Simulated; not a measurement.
# CaGa3, a composed functional: a self-consistent calculation at fixed positions

Program: an electronic-structure code (development build), plane waves with its own PAW datasets. The cell is a known structure type with other elements put in, at an estimated volume. It was generated, and needn't be a real material.

## Input

Lengths are in Å, energies in eV and positions fractional. Keys for the starting density, mixing and convergence are left out.

```yaml
crystal:
  lattice:
    - [0.0, 4.048825, 0.0]
    - [4.048825, 0.0, 0.0]
    - [2.024412, 2.024412, -4.711284]
  atoms:
    - { symbol: Ca, position: [0.0, 0.0, 0.0] }
    - { symbol: Ga, position: [0.5, 0.5, 0.0] }
    - { symbol: Ga, position: [0.75, 0.25, 0.5] }
    - { symbol: Ga, position: [0.25, 0.75, 0.5] }
kpoints:
  mp_grid: { grid: [3, 3, 3], shift: [0, 0, 0] }
magnetization:
  spin_polarized: false
scf:
  occupations: { method: fermi_dirac }
hamiltonian:
  pseudopotentials: { kind: paw }
  xc:
    exchange: hjs_pbesol
    correlation: pbesol
    exx: { coeff: 0.292, omega: 0.216 }
basis:
  ecutwfc: 420
```

## Result

The hybrid ran on the mesh above. Its free energy and density were then corrected to a 5×5×4 mesh, by adding the change that a PBEsol run showed between the two meshes.

- Free energy: -13074.1864 eV per cell, -3268.5466 eV per atom (its zero depends on the PAW datasets)
- Valence electrons: 49
- k-points at the start of the run: 6
- Spin: not polarised

Electrons near each atom are the smooth valence density's integral over a sphere (radii in Å: Ca 1.40, Ga 1.40). The spheres may overlap, only waves up to 11 Å⁻¹ are summed, and the values aren't ionic charges.

| Atom | Electrons |
|---|---|
| Ca 1 | 8.57 |
| Ga 2 | 11.90 |
| Ga 3 | 11.83 |
| Ga 4 | 11.83 |

Long-wave Fourier components of the smooth valence density, as its integral over the cell times exp(-iG·r), in electrons:

| h k l | d, Å | Re | Im |
|---|---|---|---|
| 0 0 1 | 4.711 | -3.40 | 0.00 |
| 0 1 0 | 3.720 | -3.51 | 0.00 |
| 0 1 1 | 3.720 | -3.51 | 0.00 |
| 1 0 0 | 3.720 | -3.51 | 0.00 |
| 1 0 1 | 3.720 | -3.51 | 0.00 |
| 1 -1 0 | 2.863 | -3.51 | 0.00 |
| 1 1 1 | 2.863 | -3.52 | 0.00 |
| 0 1 2 | 2.482 | -3.38 | 0.00 |
| 0 1 -1 | 2.482 | -3.38 | 0.00 |
| 1 0 2 | 2.482 | -3.38 | 0.00 |
| 1 0 -1 | 2.482 | -3.38 | 0.00 |
| 1 1 2 | 2.447 | 28.6 | 0.00 |
| 1 -1 -1 | 2.447 | 28.6 | 0.00 |
| 1 1 0 | 2.447 | 28.6 | 0.00 |

This state isn't known to be the ground state.
